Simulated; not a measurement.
# Mo2MnSe2O6, a composed functional: a self-consistent calculation at fixed positions

Program: an electronic-structure code (development build), plane waves with its own PAW datasets. The cell is a known structure type with other elements put in, then strained and with its atoms displaced. It was generated, and needn't be a real material.

## Input

Lengths are in Å, energies in eV and positions fractional. Keys for the starting density, mixing and convergence are left out.

```yaml
crystal:
  lattice:
    - [2.522732, 4.372014, 0.003316]
    - [-2.52512, 4.373393, 0.008233]
    - [-0.004652, -2.907746, 5.575685]
  atoms:
    - { symbol: Mo, position: [0.194448, 0.192723, 0.580766] }
    - { symbol: Mo, position: [0.804668, 0.813135, 0.422478] }
    - { symbol: Mn, position: [0.001117, 0.007626, 0.997483] }
    - { symbol: Se, position: [0.630643, 0.623087, 0.88396] }
    - { symbol: Se, position: [0.378375, 0.373265, 0.116445] }
    - { symbol: O, position: [0.748916, 0.277606, 0.775992] }
    - { symbol: O, position: [0.758729, 0.745213, 0.769765] }
    - { symbol: O, position: [0.271278, 0.757686, 0.765515] }
    - { symbol: O, position: [0.249737, 0.73, 0.235348] }
    - { symbol: O, position: [0.726722, 0.246461, 0.227208] }
    - { symbol: O, position: [0.254293, 0.252706, 0.231675] }
kpoints:
  mp_grid: { grid: [4, 4, 3], shift: [0.5, 0.5, 0.5] }
magnetization:
  spin_polarized: false
scf:
  occupations: { method: fermi_dirac }
  lower_state_search: "off"
hamiltonian:
  pseudopotentials: { kind: paw }
  xc:
    exchange: { pbe: { weight: 1.0, kappa: 1.078, mu: 0.209 } }
    correlation: { pbe: { weight: 1.0, beta: 0.0796 } }
basis:
  ecutwfc: 420
```

## Result

- Free energy: -28096.2663 eV per cell, -2554.2060 eV per atom (its zero depends on the PAW datasets)
- Energy extrapolated to zero smearing: -28096.0810 eV per cell
- Valence electrons: 111
- k-points at the start of the run: 24
- Spin: not polarised

Electrons near each atom are the smooth valence density's integral over a sphere (radii in Å: Mo 1.40, Mn 1.40, Se 1.40, O 0.95). The spheres may overlap, only waves up to 11 Å⁻¹ are summed, and the values aren't ionic charges.

| Atom | Electrons |
|---|---|
| Mo 1 | 12.30 |
| Mo 2 | 12.30 |
| Mn 3 | 15.37 |
| Se 4 | 19.26 |
| Se 5 | 19.32 |
| O 6 | 6.15 |
| O 7 | 5.99 |
| O 8 | 6.01 |
| O 9 | 6.02 |
| O 10 | 6.11 |
| O 11 | 6.02 |

Long-wave Fourier components of the smooth valence density, as its integral over the cell times exp(-iG·r), in electrons:

| h k l | d, Å | Re | Im |
|---|---|---|---|
| 0 0 1 | 5.580 | 17.7 | 0.36 |
| 0 1 0 | 4.234 | 0.47 | -0.90 |
| 1 0 0 | 4.229 | 0.12 | 0.41 |
| 1 1 -1 | 4.228 | 0.13 | -0.58 |
| 1 1 0 | 3.880 | 6.92 | -0.34 |
| 1 0 -1 | 3.875 | 6.09 | -0.23 |
| 0 1 -1 | 3.871 | 5.48 | -1.02 |
| 0 1 1 | 3.028 | -18.2 | -1.19 |
| 1 0 1 | 3.022 | -17.6 | 1.62 |
| 1 1 -2 | 3.019 | -17.6 | -0.81 |
| 0 0 2 | 2.790 | -3.94 | 0.43 |
| 1 1 1 | 2.662 | 39.5 | -1.01 |
| 1 0 -2 | 2.658 | 38.2 | -0.26 |
| 0 1 -2 | 2.654 | 38.0 | -0.65 |

This state isn't known to be the ground state.
